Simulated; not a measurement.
# Ru3LuB2, PBE0: a self-consistent calculation at fixed positions

Program: an electronic-structure code (development build), plane waves with its own PAW datasets. The cell matches entry 4331427 of the Crystallography Open Database, at 1.005 times its volume per atom.

## Input

Lengths are in Å, energies in eV and positions fractional. Keys for the starting density, mixing and convergence are left out.

```yaml
crystal:
  lattice:
    - [2.723907, 4.717944, 0.0]
    - [-2.723907, 4.717944, 0.0]
    - [0.0, 0.0, 3.020888]
  atoms:
    - { symbol: Ru, position: [0.5, 0.5, 0.5] }
    - { symbol: Ru, position: [0.5, 0.0, 0.5] }
    - { symbol: Ru, position: [0.0, 0.5, 0.5] }
    - { symbol: Lu, position: [0.0, 0.0, 0.0] }
    - { symbol: B, position: [0.3333, 0.3334, 0.0] }
    - { symbol: B, position: [0.6666, 0.6667, 0.0] }
kpoints:
  mp_grid: { grid: [2, 2, 4], shift: [0, 0, 0] }
magnetization:
  spin_polarized: false
scf:
  occupations: { method: fermi_dirac }
hamiltonian:
  pseudopotentials: { kind: paw }
  xc: pbe0
basis:
  ecutwfc: 420
```

## Result

The hybrid ran on the mesh above. Its free energy and density were then corrected to a 4×4×6 mesh, by adding the change that a PBE run showed between the two meshes.

- Free energy: -32684.9817 eV per cell, -5447.4970 eV per atom (its zero depends on the PAW datasets)
- Valence electrons: 79
- k-points at the start of the run: 9
- Spin: not polarised

Electrons near each atom are the smooth valence density's integral over a sphere (radii in Å: Ru 1.40, Lu 1.40, B 1.15). The spheres may overlap, only waves up to 11 Å⁻¹ are summed, and the values aren't ionic charges.

| Atom | Electrons |
|---|---|
| Ru 1 | 15.59 |
| Ru 2 | 15.59 |
| Ru 3 | 15.59 |
| Lu 4 | 22.86 |
| B 5 | 3.18 |
| B 6 | 3.18 |

Long-wave Fourier components of the smooth valence density, as its integral over the cell times exp(-iG·r), in electrons:

| h k l | d, Å | Re | Im |
|---|---|---|---|
| 0 1 0 | 4.718 | 5.84 | 0.00 |
| 1 0 0 | 4.718 | 5.84 | 0.00 |
| 1 1 0 | 4.718 | 5.84 | 0.00 |
| 0 0 1 | 3.021 | -9.12 | 0.00 |
| 1 -1 0 | 2.724 | 9.49 | 0.00 |
| 1 2 0 | 2.724 | 9.49 | 0.00 |
| 2 1 0 | 2.724 | 9.49 | 0.00 |
| 0 1 1 | 2.544 | 22.5 | 0.00 |
| 0 1 -1 | 2.544 | 22.5 | 0.00 |
| 1 0 1 | 2.544 | 22.5 | 0.00 |
| 1 0 -1 | 2.544 | 22.5 | 0.00 |
| 1 1 1 | 2.544 | 22.5 | 0.00 |
| 1 1 -1 | 2.544 | 22.5 | 0.00 |
| 0 2 0 | 2.359 | 35.7 | 0.00 |

This state isn't known to be the ground state.
